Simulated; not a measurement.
# Ni2Se2, PBE +U: a self-consistent calculation at fixed positions

Program: an electronic-structure code (development build), plane waves with its own PAW datasets. The cell matches entry 9008904 of the Crystallography Open Database, at 1.021 times its volume per atom.

## Input

Lengths are in Å, energies in eV and positions fractional. Keys for the starting density, mixing and convergence are left out.

```yaml
crystal:
  lattice:
    - [3.68720945, 0.0, 0.0]
    - [-1.84360472, 3.19321825, 0.0]
    - [0.0, 0.0, 5.39410353]
  atoms:
    - { symbol: Ni, position: [0.0, 0.0, 0.0], spin: 2, spin_axis: [-0.89684, 0.22131, -0.38302] }
    - { symbol: Ni, position: [0.0, 0.0, 0.5], spin: 2, spin_axis: [0.1768, 0.48324, -0.85745] }
    - { symbol: Se, position: [0.33333, 0.66667, 0.25] }
    - { symbol: Se, position: [0.66666, 0.33333, 0.75] }
kpoints:
  mp_grid: { grid: [6, 6, 4], shift: [0.0, 0.0, 0.0] }
magnetization:
  noncollinear: true
  spin_orbit: false
scf:
  occupations: { method: fermi_dirac }
hamiltonian:
  pseudopotentials: { kind: paw }
  xc: pbe
  hubbard:
    projectors: all-electron-ortho-atomic
    sites: [{ species: Ni, l: d, u_eff: 3.49 }]
basis:
  ecutwfc: 420
```

## Result

- Free energy: -22615.7701 eV per cell, -5653.9425 eV per atom (its zero depends on the PAW datasets)
- Energy extrapolated to zero smearing: -22615.7566 eV per cell
- Valence electrons: 68
- k-points at the start of the run: 76
- Spin: spinor wavefunctions
- Total spin moment of the cell: about (0.0, 0.0, 0.0) μB

Electrons near each atom are the smooth valence density's integral over a sphere (radii in Å: Ni 1.38, Se 1.40). The spheres may overlap, only waves up to 11 Å⁻¹ are summed, and the values aren't ionic charges. The spin moments are the program's own, under a smooth weight round each atom that overlaps its neighbours', so an atom can show some of a neighbour's spin and they needn't add up to the total.

| Atom | Electrons | Spin moment (x, y, z), μB |
|---|---|---|
| Ni 1 | 17.58 | -0.90, -0.23, 0.41 |
| Ni 2 | 17.58 | 0.90, 0.23, -0.41 |
| Se 3 | 15.11 | 0.00, 0.00, 0.00 |
| Se 4 | 15.11 | 0.00, 0.00, 0.00 |

Eigenvalues of the Hubbard occupation matrices (spin and orbital together):

- Ni 1 3d: 0.45 0.45 0.97 0.97 0.97 0.98 0.98 0.98 0.99 0.99
- Ni 2 3d: 0.45 0.45 0.97 0.97 0.97 0.98 0.98 0.98 0.99 0.99

Long-wave Fourier components of the smooth valence density, as its integral over the cell times exp(-iG·r), in electrons:

| h k l | d, Å | Re | Im |
|---|---|---|---|
| 0 1 0 | 3.193 | 16.6 | 0.00 |
| 1 0 0 | 3.193 | 16.6 | 0.00 |
| 1 -1 0 | 3.193 | 16.6 | 0.00 |
| 0 1 1 | 2.748 | 17.7 | 0.00 |
| 0 1 -1 | 2.748 | -17.7 | 0.00 |
| 1 0 1 | 2.748 | -17.7 | 0.00 |
| 1 0 -1 | 2.748 | 17.7 | 0.00 |
| 1 -1 1 | 2.748 | 17.7 | 0.00 |
| 1 -1 -1 | 2.748 | -17.7 | 0.00 |
| 0 0 2 | 2.697 | 5.55 | 0.00 |
| 0 1 2 | 2.061 | 29.5 | 0.00 |
| 0 1 -2 | 2.061 | 29.5 | 0.00 |
| 1 0 2 | 2.061 | 29.5 | 0.00 |
| 1 0 -2 | 2.061 | 29.5 | 0.00 |

This state isn't known to be the ground state.
